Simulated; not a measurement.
# Sn2O2Ni2Si2Tm, a composed functional: a self-consistent calculation at fixed positions

Program: an electronic-structure code (development build), plane waves with its own PAW datasets. The cell is a stack of two films. It was generated, and needn't be a real material.

## Input

Lengths are in Å, energies in eV and positions fractional. Keys for the starting density, mixing and convergence are left out.

```yaml
crystal:
  lattice:
    - [4.239013, -0.019658, -0.028973]
    - [0.017318, -3.816975, -0.055079]
    - [-0.061305, 0.132292, 9.087532]
  atoms:
    - { symbol: Sn, position: [0.698311, 0.507466, 0.122112] }
    - { symbol: Sn, position: [0.242084, 0.975324, 0.337282] }
    - { symbol: O, position: [0.475534, 0.47362, 0.324591] }
    - { symbol: O, position: [0.425929, 0.961458, 0.100976] }
    - { symbol: Ni, position: [0.821239, 0.511996, 0.777902] }
    - { symbol: Ni, position: [0.316346, 0.995904, 0.762372] }
    - { symbol: Si, position: [0.833328, 0.977467, 0.654605] }
    - { symbol: Si, position: [0.324814, 0.460329, 0.88363] }
    - { symbol: Tm, position: [0.292806, 0.517246, 0.53131] }
kpoints:
  mp_grid: { grid: [4, 5, 2], shift: [0.5, 0.0, 0.0] }
magnetization:
  spin_polarized: false
scf:
  occupations: { method: fermi_dirac }
  lower_state_search: "off"
hamiltonian:
  pseudopotentials: { kind: paw }
  xc: { exchange: { rpbe: 0.44, b88: 0.56 }, correlation: pbesol }
basis:
  ecutwfc: 420
```

## Result

- Free energy: -39169.6349 eV per cell, -4352.1817 eV per atom (its zero depends on the PAW datasets)
- Energy extrapolated to zero smearing: -39169.4329 eV per cell
- Valence electrons: 107
- k-points at the start of the run: 20
- Spin: not polarised

Electrons near each atom are the smooth valence density's integral over a sphere (radii in Å: Sn 1.40, O 0.95, Ni 1.38, Si 1.40, Tm 1.40). The spheres may overlap, only waves up to 11 Å⁻¹ are summed, and the values aren't ionic charges.

| Atom | Electrons |
|---|---|
| Sn 1 | 12.34 |
| Sn 2 | 12.51 |
| O 3 | 5.82 |
| O 4 | 5.60 |
| Ni 5 | 18.02 |
| Ni 6 | 18.11 |
| Si 7 | 3.76 |
| Si 8 | 3.69 |
| Tm 9 | 21.39 |

Long-wave Fourier components of the smooth valence density, as its integral over the cell times exp(-iG·r), in electrons:

| h k l | d, Å | Re | Im |
|---|---|---|---|
| 0 0 1 | 9.084 | -11.7 | 15.2 |
| 0 0 2 | 4.542 | -19.4 | -1.34 |
| 1 0 0 | 4.239 | -16.8 | -21.8 |
| 1 0 -1 | 3.861 | 0.75 | 18.0 |
| 1 0 1 | 3.821 | -0.04 | 34.6 |
| 0 1 0 | 3.816 | -17.7 | 5.60 |
| 0 1 -1 | 3.555 | 8.18 | 1.50 |
| 0 1 1 | 3.482 | 7.69 | -3.88 |
| 1 0 -2 | 3.120 | -11.0 | -15.2 |
| 1 0 2 | 3.078 | 4.33 | -5.22 |
| 0 0 3 | 3.028 | -17.1 | -25.6 |
| 0 1 -2 | 2.964 | -17.0 | -8.58 |
| 0 1 2 | 2.881 | -13.6 | 9.26 |
| 1 1 0 | 2.849 | -0.95 | -24.4 |

This state isn't known to be the ground state.
